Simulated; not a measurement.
# V2Cl2O2, r2SCAN: a self-consistent calculation at fixed positions

Program: an electronic-structure code (development build), plane waves with its own PAW datasets. The cell matches entry 2106692 of the Crystallography Open Database, at 1.030 times its volume per atom.

## Input

Lengths are in Å, energies in eV and positions fractional. Keys for the starting density, mixing and convergence are left out.

```yaml
crystal:
  lattice:
    - [3.817934, 0.0, 0.0]
    - [0.0, 3.333117, 0.0]
    - [0.0, 0.0, 7.989381]
  atoms:
    - { symbol: V, position: [0.0, 0.5, 0.1148] }
    - { symbol: V, position: [0.5, 0.0, 0.8852] }
    - { symbol: Cl, position: [0.0, 0.0, 0.3279] }
    - { symbol: Cl, position: [0.5, 0.5, 0.6721] }
    - { symbol: O, position: [0.0, 0.0, 0.9542] }
    - { symbol: O, position: [0.5, 0.5, 0.0458] }
kpoints:
  mp_grid: { grid: [5, 5, 3], shift: [0.0, 0.0, 0.0] }
magnetization:
  spin_polarized: false
scf:
  occupations: { method: fermi_dirac }
  lower_state_search: "off"
hamiltonian:
  pseudopotentials: { kind: paw }
  xc: r2scan
basis:
  ecutwfc: 500
```

## Result

- Free energy: -9144.0859 eV per cell, -1524.0143 eV per atom (its zero depends on the PAW datasets)
- Energy extrapolated to zero smearing: -9143.9080 eV per cell
- Valence electrons: 52
- k-points at the start of the run: 18
- Spin: not polarised

Electrons near each atom are the smooth valence density's integral over a sphere (radii in Å: V 1.40, Cl 1.28, O 0.95). The spheres may overlap, only waves up to 11 Å⁻¹ are summed, and the values aren't ionic charges.

| Atom | Electrons |
|---|---|
| V 1 | 12.44 |
| V 2 | 12.44 |
| Cl 3 | 6.26 |
| Cl 4 | 6.26 |
| O 5 | 5.76 |
| O 6 | 5.76 |

Long-wave Fourier components of the smooth valence density, as its integral over the cell times exp(-iG·r), in electrons:

| h k l | d, Å | Re | Im |
|---|---|---|---|
| 0 0 1 | 7.989 | 23.0 | 0.00 |
| 0 0 2 | 3.995 | 5.75 | 0.00 |
| 1 0 1 | 3.445 | 0.00 | -16.4 |
| 1 0 -1 | 3.445 | 0.00 | 16.4 |
| 0 1 1 | 3.076 | 0.00 | 7.16 |
| 0 1 -1 | 3.076 | 0.00 | -7.16 |
| 1 0 2 | 2.760 | 0.00 | -5.77 |
| 1 0 -2 | 2.760 | 0.00 | 5.77 |
| 0 0 3 | 2.663 | 2.71 | 0.00 |
| 0 1 2 | 2.559 | 0.00 | 23.2 |
| 0 1 -2 | 2.559 | 0.00 | -23.2 |
| 1 1 0 | 2.511 | -1.39 | 0.00 |
| 1 -1 0 | 2.511 | -1.39 | 0.00 |
| 1 1 1 | 2.395 | -5.29 | 0.00 |

This state isn't known to be the ground state.
